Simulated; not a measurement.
# Se2NaCr, a composed functional: a self-consistent calculation at fixed positions

Program: an electronic-structure code (development build), plane waves with its own PAW datasets. The cell is a known structure type with other elements put in, then strained and with its atoms displaced. It was generated, and needn't be a real material.

## Input

Lengths are in Å, energies in eV and positions fractional. Keys for the starting density, mixing and convergence are left out.

```yaml
crystal:
  lattice:
    - [3.772724, 0.010311, -0.053544]
    - [-1.877432, 3.261262, 0.049058]
    - [-1.982896, 1.131476, 6.95582]
  atoms:
    - { symbol: Se, position: [0.271442, 0.720688, 0.796369] }
    - { symbol: Se, position: [0.702481, 0.237225, 0.212844] }
    - { symbol: Na, position: [0.49543, 0.502955, 0.494927] }
    - { symbol: Cr, position: [0.984386, 0.011651, 0.998613], spin: 3.0 }
kpoints:
  mp_grid: { grid: [6, 6, 3], shift: [0, 0, 0] }
magnetization:
  spin_polarized: true
scf:
  occupations: { method: fermi_dirac }
hamiltonian:
  pseudopotentials: { kind: paw }
  xc: { preset: r2scan0, exx: 0.357 }
basis:
  ecutwfc: 500
```

## Result

- Free energy: -15827.7265 eV per cell, -3956.9316 eV per atom (its zero depends on the PAW datasets)
- Energy extrapolated to zero smearing: -15827.7265 eV per cell
- Valence electrons: 55
- k-points at the start of the run: 56
- Spin: collinear
- Total spin moment of the cell: about 3.0 μB

Electrons near each atom are the smooth valence density's integral over a sphere (radii in Å: Se 1.40, Na 1.40, Cr 1.40). The spheres may overlap, only waves up to 11 Å⁻¹ are summed, and the values aren't ionic charges. The spin moments are the program's own, from other spheres that don't overlap.

| Atom | Electrons | Spin moment, μB |
|---|---|---|
| Se 1 | 15.19 | -0.14 |
| Se 2 | 15.17 | -0.14 |
| Na 3 | 8.26 | -0.01 |
| Cr 4 | 12.99 | 3.10 |

Long-wave Fourier components of the smooth valence density, as the integral over the cell of the density times exp(-iG·r), in electrons:

| h k l | d, Å | Re | Im |
|---|---|---|---|
| 0 0 1 | 6.919 | 12.1 | -0.39 |
| 0 0 2 | 3.459 | -3.56 | 1.82 |
| 1 -1 -1 | 3.234 | 2.87 | 1.46 |
| 1 0 0 | 3.225 | -2.10 | 0.35 |
| 0 1 0 | 3.220 | 1.65 | -0.72 |
| 1 0 -1 | 3.139 | -6.12 | -1.67 |
| 0 1 1 | 3.128 | -5.62 | -2.81 |
| 1 -1 0 | 3.081 | -5.43 | 3.03 |
| 1 -1 -2 | 2.800 | 35.4 | 1.42 |
| 0 1 -1 | 2.747 | 34.4 | 2.08 |
| 1 0 1 | 2.747 | 33.3 | 2.29 |
| 1 0 -2 | 2.594 | -3.79 | 0.06 |
| 0 1 2 | 2.584 | -6.80 | -1.43 |
| 1 -1 1 | 2.525 | -7.81 | 1.78 |

This state isn't known to be the ground state.
